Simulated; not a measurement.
# Sc2Ag4, a composed functional: a self-consistent calculation at fixed positions

Program: an electronic-structure code (development build), plane waves with its own PAW datasets. The cell is a known structure type with other elements put in, at an estimated volume. It was generated, and needn't be a real material.

## Input

Lengths are in Å, energies in eV and positions fractional. Keys for the starting density, mixing and convergence are left out.

```yaml
crystal:
  lattice:
    - [0.0, 3.901081, 3.901081]
    - [3.901081, 0.0, 3.901081]
    - [3.901081, 3.901081, 0.0]
  atoms:
    - { symbol: Sc, position: [0.0, 0.0, 0.0] }
    - { symbol: Sc, position: [0.25, 0.25, 0.25] }
    - { symbol: Ag, position: [0.625, 0.625, 0.625] }
    - { symbol: Ag, position: [0.125, 0.625, 0.625] }
    - { symbol: Ag, position: [0.625, 0.625, 0.125] }
    - { symbol: Ag, position: [0.625, 0.125, 0.625] }
kpoints:
  mp_grid: { grid: [4, 4, 4], shift: [0.0, 0.0, 0.0] }
magnetization:
  spin_polarized: false
scf:
  occupations: { method: fermi_dirac, width: 0.0507 }
  lower_state_search: "off"
hamiltonian:
  pseudopotentials: { kind: paw }
  xc: { exchange: r2scan, correlation: pbesol }
basis:
  ecutwfc: 500
```

## Result

- Free energy: -34738.1292 eV per cell, -5789.6882 eV per atom (its zero depends on the PAW datasets)
- Energy extrapolated to zero smearing: -34738.1001 eV per cell
- Valence electrons: 98
- k-points at the start of the run: 8
- Spin: not polarised

Electrons near each atom are the smooth valence density's integral over a sphere (radii in Å: Sc 1.40, Ag 1.40). The spheres may overlap, only waves up to 11 Å⁻¹ are summed, and the values aren't ionic charges.

| Atom | Electrons |
|---|---|
| Sc 1 | 9.27 |
| Sc 2 | 9.27 |
| Ag 3 | 18.22 |
| Ag 4 | 18.22 |
| Ag 5 | 18.22 |
| Ag 6 | 18.22 |

Long-wave Fourier components of the smooth valence density, as its integral over the cell times exp(-iG·r), in electrons:

| h k l | d, Å | Re | Im |
|---|---|---|---|
| 0 1 0 | 4.505 | -14.0 | 14.0 |
| 1 0 0 | 4.505 | -14.0 | 14.0 |
| 0 0 1 | 4.505 | -14.0 | 14.0 |
| 1 1 1 | 4.505 | -14.0 | -14.0 |
| 1 -1 0 | 2.759 | 11.5 | 0.00 |
| 0 1 -1 | 2.759 | 11.5 | 0.00 |
| 1 0 -1 | 2.759 | 11.5 | 0.00 |
| 1 2 1 | 2.759 | 11.5 | 0.00 |
| 2 1 1 | 2.759 | 11.5 | 0.00 |
| 1 1 2 | 2.759 | 11.5 | 0.00 |
| 0 2 1 | 2.352 | 19.4 | 19.4 |
| 1 1 -1 | 2.352 | 19.4 | -19.4 |
| 1 2 0 | 2.352 | 19.4 | 19.4 |
| 1 -1 1 | 2.352 | 19.4 | -19.4 |

This state isn't known to be the ground state.
